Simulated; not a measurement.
# TlBiAs3, PBE: a self-consistent calculation at fixed positions

Program: an electronic-structure code (development build), plane waves with its own PAW datasets. The cell is a known structure type with other elements put in, then strained and with its atoms displaced. It was generated, and needn't be a real material.

## Input

Lengths are in Å, energies in eV and positions fractional. Keys for the starting density, mixing and convergence are left out.

```yaml
crystal:
  lattice:
    - [4.884109, 0.026279, -0.09422]
    - [0.026279, 5.08037, -0.009237]
    - [-0.09422, -0.009237, 4.947774]
  atoms:
    - { symbol: Tl, position: [0.503507, 0.490685, 0.496297] }
    - { symbol: Bi, position: [0.000564, 0.012131, 0.985713] }
    - { symbol: As, position: [0.025196, 0.5065, 0.503635] }
    - { symbol: As, position: [0.502627, 0.996163, 0.492086] }
    - { symbol: As, position: [0.513486, 0.490134, 0.008034] }
kpoints:
  mp_grid: { grid: [4, 4, 4], shift: [0.0, 0.5, 0.0] }
magnetization:
  spin_polarized: false
scf:
  occupations: { method: fermi_dirac }
  lower_state_search: "off"
hamiltonian:
  pseudopotentials: { kind: paw }
  xc: pbe
basis:
  ecutwfc: 420
```

## Result

- Free energy: -38403.2014 eV per cell, -7680.6403 eV per atom (its zero depends on the PAW datasets)
- Energy extrapolated to zero smearing: -38403.1387 eV per cell
- Valence electrons: 73
- k-points at the start of the run: 32
- Spin: not polarised

Electrons near each atom are the smooth valence density's integral over a sphere (radii in Å: Tl 1.40, Bi 1.40, As 1.40). The spheres may overlap, only waves up to 11 Å⁻¹ are summed, and the values aren't ionic charges.

| Atom | Electrons |
|---|---|
| Tl 1 | 11.93 |
| Bi 2 | 12.56 |
| As 3 | 14.07 |
| As 4 | 13.95 |
| As 5 | 14.01 |

Long-wave Fourier components of the smooth valence density, as its integral over the cell times exp(-iG·r), in electrons:

| h k l | d, Å | Re | Im |
|---|---|---|---|
| 0 1 0 | 5.080 | -11.3 | -1.44 |
| 0 0 1 | 4.945 | -11.3 | -0.18 |
| 1 0 0 | 4.881 | -11.3 | -0.53 |
| 0 1 -1 | 3.550 | 6.06 | -2.39 |
| 1 0 -1 | 3.542 | 6.14 | -0.08 |
| 1 1 0 | 3.538 | 6.27 | 1.42 |
| 0 1 1 | 3.538 | 6.07 | -0.87 |
| 1 -1 0 | 3.502 | 5.92 | 0.14 |
| 1 0 1 | 3.409 | 5.99 | 4.54 |
| 1 1 -1 | 2.919 | 30.1 | -3.23 |
| 1 -1 -1 | 2.892 | 30.0 | -2.18 |
| 1 1 1 | 2.837 | 29.5 | -2.59 |
| 1 -1 1 | 2.824 | 29.3 | -1.59 |
| 0 2 0 | 2.540 | 38.4 | 0.49 |

This state isn't known to be the ground state.
